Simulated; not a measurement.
# O6B2V2, a composed functional +U: a self-consistent calculation at fixed positions

Program: an electronic-structure code (development build), plane waves with its own PAW datasets. The cell is a crystal's, with a point defect. It was generated, and needn't be a real material.

## Input

Lengths are in Å, energies in eV and positions fractional. Keys for the starting density, mixing and convergence are left out.

```yaml
crystal:
  lattice:
    - [2.320995, 3.995623, -0.002989]
    - [-2.284173, 3.974363, -0.023721]
    - [-2.274746, 1.301556, 4.73787]
  atoms:
    - { symbol: O, position: [0.944512, 0.479299, 0.756712] }
    - { symbol: B, position: [0.577048, 0.186911, 0.746265] }
    - { symbol: O, position: [0.231951, 0.781418, 0.765183] }
    - { symbol: O, position: [0.066609, 0.475694, 0.250863] }
    - { symbol: O, position: [0.47703, 0.787311, 0.248771] }
    - { symbol: O, position: [0.800472, 0.169952, 0.228497] }
    - { symbol: V, position: [0.016555, 0.961051, 0.028015] }
    - { symbol: V, position: [0.507865, 0.966232, 0.529939] }
    - { symbol: O, position: [0.206718, 0.509939, 0.728054] }
    - { symbol: B, position: [0.753169, 0.484845, 0.204182] }
kpoints:
  mp_grid: { grid: [5, 5, 4], shift: [0.5, 0.0, 0.5] }
magnetization:
  spin_polarized: false
scf:
  occupations: { method: fermi_dirac }
  lower_state_search: "off"
hamiltonian:
  pseudopotentials: { kind: paw }
  xc: { exchange: { slater: 0.25, b88: 0.75 }, correlation: lda }
  hubbard:
    projectors: all-electron-ortho-atomic
    sites: [{ species: V, l: d, u_eff: 3.31 }]
basis:
  ecutwfc: 420
```

## Result

- Free energy: -9572.5267 eV per cell, -957.2527 eV per atom (its zero depends on the PAW datasets)
- Energy extrapolated to zero smearing: -9572.5065 eV per cell
- Valence electrons: 68
- k-points at the start of the run: 50
- Spin: not polarised

Electrons near each atom are the smooth valence density's integral over a sphere (radii in Å: O 0.95, B 1.15, V 1.40). The spheres may overlap, only waves up to 11 Å⁻¹ are summed, and the values aren't ionic charges.

| Atom | Electrons |
|---|---|
| O 1 | 6.07 |
| B 2 | 3.25 |
| O 3 | 5.88 |
| O 4 | 5.92 |
| O 5 | 5.88 |
| O 6 | 6.09 |
| V 7 | 13.52 |
| V 8 | 12.71 |
| O 9 | 6.21 |
| B 10 | 5.14 |

Eigenvalues of the Hubbard occupation matrices (for one spin):

- V 7 3d: 0.13 0.13 0.25 0.42 0.79
- V 8 3d: 0.09 0.15 0.19 0.47 0.82

Long-wave Fourier components of the smooth valence density, as the integral over the cell of the density times exp(-iG·r), in electrons:

| h k l | d, Å | Re | Im |
|---|---|---|---|
| 0 0 1 | 4.753 | 1.31 | -0.04 |
| 1 0 0 | 3.859 | 5.87 | -3.68 |
| 1 1 0 | 3.845 | -0.51 | -0.76 |
| 0 1 1 | 3.814 | -2.52 | -4.42 |
| 0 1 0 | 3.486 | 7.51 | 6.40 |
| 1 0 -1 | 3.484 | 8.63 | -0.20 |
| 1 1 1 | 3.468 | 11.6 | -1.59 |
| 1 0 1 | 2.668 | 23.0 | 0.37 |
| 1 1 -1 | 2.666 | 21.2 | 4.14 |
| 0 1 2 | 2.638 | 21.4 | -3.70 |
| 0 0 2 | 2.376 | -10.3 | -6.37 |
| 0 1 -1 | 2.329 | 2.91 | 3.72 |
| 1 0 -2 | 2.318 | -5.19 | 2.43 |
| 1 1 2 | 2.312 | 1.51 | 0.53 |

This state isn't known to be the ground state.
